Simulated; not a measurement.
# Ba2Zn2F8, PBE with spin-orbit coupling: a self-consistent calculation at fixed positions

Program: an electronic-structure code (development build), plane waves with its own PAW datasets. The cell is strained, with displaced atoms. It was generated, and needn't be a real material.

## Input

Lengths are in Å, energies in eV and positions fractional. Keys for the starting density, mixing and convergence are left out.

```yaml
crystal:
  lattice:
    - [4.180338, 0.040057, -0.005274]
    - [2.020782, -7.14955, -0.002517]
    - [0.007342, 9.7e-05, -5.800861]
  atoms:
    - { symbol: Ba, position: [0.847885, 0.28756, 0.546692] }
    - { symbol: Ba, position: [0.13515, 0.695967, 0.025349] }
    - { symbol: Zn, position: [0.405306, 0.17155, 0.007448] }
    - { symbol: Zn, position: [0.578213, 0.827204, 0.497045] }
    - { symbol: F, position: [0.326995, 0.387202, 0.803667] }
    - { symbol: F, position: [0.708257, 0.626303, 0.290729] }
    - { symbol: F, position: [0.356945, 0.328389, 0.261993] }
    - { symbol: F, position: [0.676403, 0.657752, 0.752866] }
    - { symbol: F, position: [0.467051, 0.039752, 0.681241] }
    - { symbol: F, position: [0.536927, 0.953373, 0.175862] }
    - { symbol: F, position: [0.944428, 0.170961, 0.985178] }
    - { symbol: F, position: [0.033252, 0.852184, 0.486796] }
kpoints:
  mp_grid: { grid: [5, 3, 3], shift: [0.5, 0.0, 0.0] }
magnetization:
  noncollinear: true
  spin_orbit: true
scf:
  occupations: { method: fermi_dirac }
hamiltonian:
  pseudopotentials: { kind: paw_fr }
  xc: pbe
basis:
  ecutwfc: 420
```

## Result

- Free energy: -25027.7692 eV per cell, -2085.6474 eV per atom (its zero depends on the PAW datasets)
- Energy extrapolated to zero smearing: -25027.7692 eV per cell
- Valence electrons: 100
- k-points at the start of the run: 23
- Spin: spinor wavefunctions, with every site's spin moment under 0.01 μB

Electrons near each atom are the smooth valence density's integral over a sphere (radii in Å: Ba 1.40, Zn 1.40, F 0.96). The spheres may overlap, only waves up to 11 Å⁻¹ are summed, and the values aren't ionic charges.

| Atom | Electrons |
|---|---|
| Ba 1 | 7.34 |
| Ba 2 | 7.35 |
| Zn 3 | 12.21 |
| Zn 4 | 12.17 |
| F 5 | 6.75 |
| F 6 | 6.76 |
| F 7 | 6.75 |
| F 8 | 6.74 |
| F 9 | 6.75 |
| F 10 | 6.76 |
| F 11 | 6.73 |
| F 12 | 6.72 |

Long-wave Fourier components of the smooth valence density, as its integral over the cell times exp(-iG·r), in electrons:

| h k l | d, Å | Re | Im |
|---|---|---|---|
| 0 1 0 | 7.169 | 9.34 | -0.31 |
| 0 0 1 | 5.801 | 0.54 | 0.26 |
| 0 1 1 | 4.509 | 2.20 | -18.7 |
| 0 1 -1 | 4.509 | -5.19 | -16.7 |
| 1 0 0 | 4.034 | -21.1 | 1.70 |
| 1 1 0 | 3.992 | -23.4 | 0.62 |
| 0 2 0 | 3.584 | -17.5 | -0.27 |
| 1 0 1 | 3.316 | 1.12 | -13.1 |
| 1 0 -1 | 3.308 | -0.75 | -14.3 |
| 1 1 1 | 3.292 | 0.99 | 12.0 |
| 1 1 -1 | 3.285 | -2.68 | 8.21 |
| 1 -1 0 | 3.177 | 8.57 | -1.56 |
| 1 2 0 | 3.117 | 2.79 | -3.41 |
| 0 2 1 | 3.049 | 3.70 | -20.8 |

This state isn't known to be the ground state.
